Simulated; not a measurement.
# La2Fe2As2O2, r2SCAN +U: a self-consistent calculation at fixed positions

Program: an electronic-structure code (development build), plane waves with its own PAW datasets. The cell is a slab in vacuum. It was generated, and needn't be a real material.

## Input

Lengths are in Å, energies in eV and positions fractional. Keys for the starting density, mixing and convergence are left out.

```yaml
crystal:
  lattice:
    - [3.975256, 0.0, 0.0]
    - [0.266061, 4.127572, 0.0]
    - [0.0, 0.0, 23.90186845]
  atoms:
    - { symbol: La, position: [0.11493, 0.221874, 0.64437927] }
    - { symbol: La, position: [0.685525, 0.74193, 0.5303152] }
    - { symbol: Fe, position: [0.743931, 0.268846, 0.4178595], spin: 4.0 }
    - { symbol: Fe, position: [0.212837, 0.692765, 0.4175817], spin: 4.0 }
    - { symbol: As, position: [0.143706, 0.247598, 0.46419407] }
    - { symbol: As, position: [0.713943, 0.765235, 0.35562073] }
    - { symbol: O, position: [0.642449, 0.205894, 0.59478945] }
    - { symbol: O, position: [0.182866, 0.774327, 0.59902044] }
kpoints:
  mp_grid: { grid: [5, 4, 1], shift: [0.0, 0.5, 0.0] }
magnetization:
  spin_polarized: true
scf:
  occupations: { method: fermi_dirac }
  lower_state_search: full
hamiltonian:
  pseudopotentials: { kind: paw }
  xc: r2scan
  hubbard:
    projectors: all-electron-ortho-atomic
    sites: [{ species: Fe, l: d, u_eff: 4.21 }]
efield:
  axis: 3
  dipole_correction: true
basis:
  ecutwfc: 500
```

## Result

- Free energy: -32368.7510 eV per cell, -4046.0939 eV per atom (its zero depends on the PAW datasets)
- Energy extrapolated to zero smearing: -32368.7057 eV per cell
- Valence electrons: 96
- k-points at the start of the run: 10
- Spin: collinear
- Total spin moment of the cell: about 0.0 μB

Electrons near each atom are the smooth valence density's integral over a sphere (radii in Å: La 1.40, Fe 1.40, As 1.40, O 0.95). The spheres may overlap, only waves up to 11 Å⁻¹ are summed, and the values aren't ionic charges. The spin moments are the program's own, from other spheres that don't overlap.

| Atom | Electrons | Spin moment, μB |
|---|---|---|
| La 1 | 8.37 | 0.01 |
| La 2 | 8.14 | -0.02 |
| Fe 3 | 16.13 | -2.63 |
| Fe 4 | 15.78 | 2.78 |
| As 5 | 15.09 | 0.00 |
| As 6 | 14.04 | -0.05 |
| O 7 | 5.72 | 0.01 |
| O 8 | 5.71 | 0.00 |

Long-wave Fourier components of the smooth valence density, as the integral over the cell of the density times exp(-iG·r), in electrons:

| h k l | d, Å | Re | Im |
|---|---|---|---|
| 0 0 1 | 23.902 | -78.3 | -13.4 |
| 0 0 2 | 11.951 | 36.7 | 22.5 |
| 0 0 3 | 7.967 | 4.75 | -24.6 |
| 0 0 4 | 5.976 | -27.3 | 20.4 |
| 0 0 5 | 4.780 | 28.4 | -13.8 |
| 0 1 0 | 4.128 | -1.88 | -0.61 |
| 0 1 1 | 4.067 | 11.9 | 6.91 |
| 0 1 -1 | 4.067 | -7.29 | -1.47 |
| 0 0 6 | 3.984 | -18.3 | 8.33 |
| 1 0 0 | 3.967 | 8.16 | 3.36 |
| 1 0 1 | 3.913 | 2.41 | 0.85 |
| 1 0 -1 | 3.913 | -16.7 | -2.28 |
| 0 1 2 | 3.901 | -11.7 | -14.3 |
| 0 1 -2 | 3.901 | 5.77 | -0.22 |

This state isn't known to be the ground state.
